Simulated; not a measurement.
# S, PBE: a self-consistent calculation at fixed positions

Program: an electronic-structure code (development build), plane waves with its own PAW datasets. The system is an isolated atom, molecule or cluster in a periodic box.

## Input

Lengths are in Å, energies in eV and positions fractional. Keys for the starting density, mixing and convergence are left out.

```yaml
crystal:
  lattice:
    - [9.348149, 0.0, 0.0]
    - [0.0, 8.49733, 0.0]
    - [0.0, 0.0, 6.126984]
  atoms:
    - { symbol: S, position: [0.64028, 0.281926, 0.113994] }
kpoints:
  mp_grid: { grid: [1, 1, 1], shift: [0.0, 0.0, 0.0] }
magnetization:
  spin_polarized: false
scf:
  occupations: { method: fermi_dirac }
  lower_state_search: "off"
hamiltonian:
  pseudopotentials: { kind: paw }
  xc: pbe
basis:
  ecutwfc: 420
```

## Result

- Free energy: -898.3238 eV per cell, -898.3238 eV per atom (its zero depends on the PAW datasets)
- Energy extrapolated to zero smearing: -898.1329 eV per cell
- Valence electrons: 6
- k-points at the start of the run: 1
- Spin: not polarised

Electrons near each atom are the smooth valence density's integral over a sphere (radii in Å: S 1.32). The spheres may overlap, only waves up to 11 Å⁻¹ are summed, and the values aren't ionic charges.

| Atom | Electrons |
|---|---|
| S 1 | 4.70 |

Long-wave Fourier components of the smooth valence density, as its integral over the cell times exp(-iG·r), in electrons:

| h k l | d, Å | Re | Im |
|---|---|---|---|
| 1 0 0 | 9.348 | -3.47 | 4.21 |
| 0 1 0 | 8.497 | -1.07 | -5.24 |
| 1 1 0 | 6.288 | 4.30 | 2.28 |
| 1 -1 0 | 6.288 | -3.06 | -3.78 |
| 0 0 1 | 6.127 | 3.64 | -3.17 |
| 1 0 1 | 5.124 | 0.12 | 4.40 |
| 1 0 -1 | 5.124 | -4.34 | 0.72 |
| 0 1 1 | 4.970 | -3.43 | -2.63 |
| 0 1 -1 | 4.970 | 2.13 | -3.76 |
| 2 0 0 | 4.674 | -0.79 | -4.05 |
| 1 1 1 | 4.388 | 3.84 | -0.89 |
| 1 1 -1 | 4.388 | 1.41 | 3.68 |
| 1 -1 1 | 4.388 | -3.88 | -0.68 |
| 1 -1 -1 | 4.388 | 0.14 | -3.94 |

This state isn't known to be the ground state.
